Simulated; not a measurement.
# Li4Re4B4, r2SCAN: a self-consistent calculation at fixed positions

Program: an electronic-structure code (development build), plane waves with its own PAW datasets. The cell is a known structure type with other elements put in, at an estimated volume. It was generated, and needn't be a real material.

## Input

Lengths are in Å, energies in eV and positions fractional. Keys for the starting density, mixing and convergence are left out.

```yaml
crystal:
  lattice:
    - [0.0, 4.55935642, 3.04621149]
    - [0.0, -4.55935642, 3.04621149]
    - [5.21282741, 0.0, -3.04621149]
  atoms:
    - { symbol: Li, position: [0.5, 0.5, 0.0] }
    - { symbol: Li, position: [0.0, 0.5, 0.5] }
    - { symbol: Li, position: [0.0, 0.5, 0.0] }
    - { symbol: Li, position: [0.0, 0.0, 0.5] }
    - { symbol: Re, position: [0.50734, 0.25734, 0.51468] }
    - { symbol: Re, position: [0.24266, 0.99266, 0.98532] }
    - { symbol: Re, position: [0.49266, 0.74266, 0.48532] }
    - { symbol: Re, position: [0.75734, 0.00734, 0.01468] }
    - { symbol: B, position: [0.198, 0.302, 0.25] }
    - { symbol: B, position: [0.552, 0.948, 0.25] }
    - { symbol: B, position: [0.802, 0.698, 0.75] }
    - { symbol: B, position: [0.448, 0.052, 0.75] }
kpoints:
  mp_grid: { grid: [4, 4, 4], shift: [0.0, 0.0, 0.0] }
magnetization:
  spin_polarized: false
scf:
  occupations: { method: fermi_dirac }
  lower_state_search: "off"
hamiltonian:
  pseudopotentials: { kind: paw }
  xc: r2scan
basis:
  ecutwfc: 500
```

## Result

- Free energy: -44968.5596 eV per cell, -3747.3800 eV per atom (its zero depends on the PAW datasets)
- Energy extrapolated to zero smearing: -44968.4094 eV per cell
- Valence electrons: 84
- k-points at the start of the run: 18
- Spin: not polarised

Electrons near each atom are the smooth valence density's integral over a sphere (radii in Å: Li 1.40, Re 1.40, B 1.15). The spheres may overlap, only waves up to 11 Å⁻¹ are summed, and the values aren't ionic charges.

| Atom | Electrons |
|---|---|
| Li 1 | 3.09 |
| Li 2 | 3.09 |
| Li 3 | 3.09 |
| Li 4 | 3.09 |
| Re 5 | 14.18 |
| Re 6 | 14.18 |
| Re 7 | 14.18 |
| Re 8 | 14.18 |
| B 9 | 3.48 |
| B 10 | 3.48 |
| B 11 | 3.48 |
| B 12 | 3.48 |

Long-wave Fourier components of the smooth valence density, as its integral over the cell times exp(-iG·r), in electrons:

| h k l | d, Å | Re | Im |
|---|---|---|---|
| 0 1 0 | 4.556 | 19.9 | 0.00 |
| 0 1 -1 | 4.556 | 19.9 | 0.00 |
| 1 0 0 | 4.556 | -19.9 | 0.00 |
| 1 0 -1 | 4.556 | 19.9 | 0.00 |
| 1 -1 1 | 3.432 | 7.87 | 0.00 |
| 1 -1 -1 | 3.432 | -7.87 | 0.00 |
| 0 1 1 | 2.866 | 12.3 | 0.00 |
| 0 1 -2 | 2.866 | 12.3 | 0.00 |
| 1 0 1 | 2.866 | 12.3 | 0.00 |
| 1 0 -2 | 2.866 | -12.3 | 0.00 |
| 1 -2 0 | 2.632 | 13.8 | 0.00 |
| 1 -2 1 | 2.632 | -13.8 | 0.00 |
| 2 -1 0 | 2.632 | -13.8 | 0.00 |
| 2 -1 -1 | 2.632 | -13.8 | 0.00 |

This state isn't known to be the ground state.
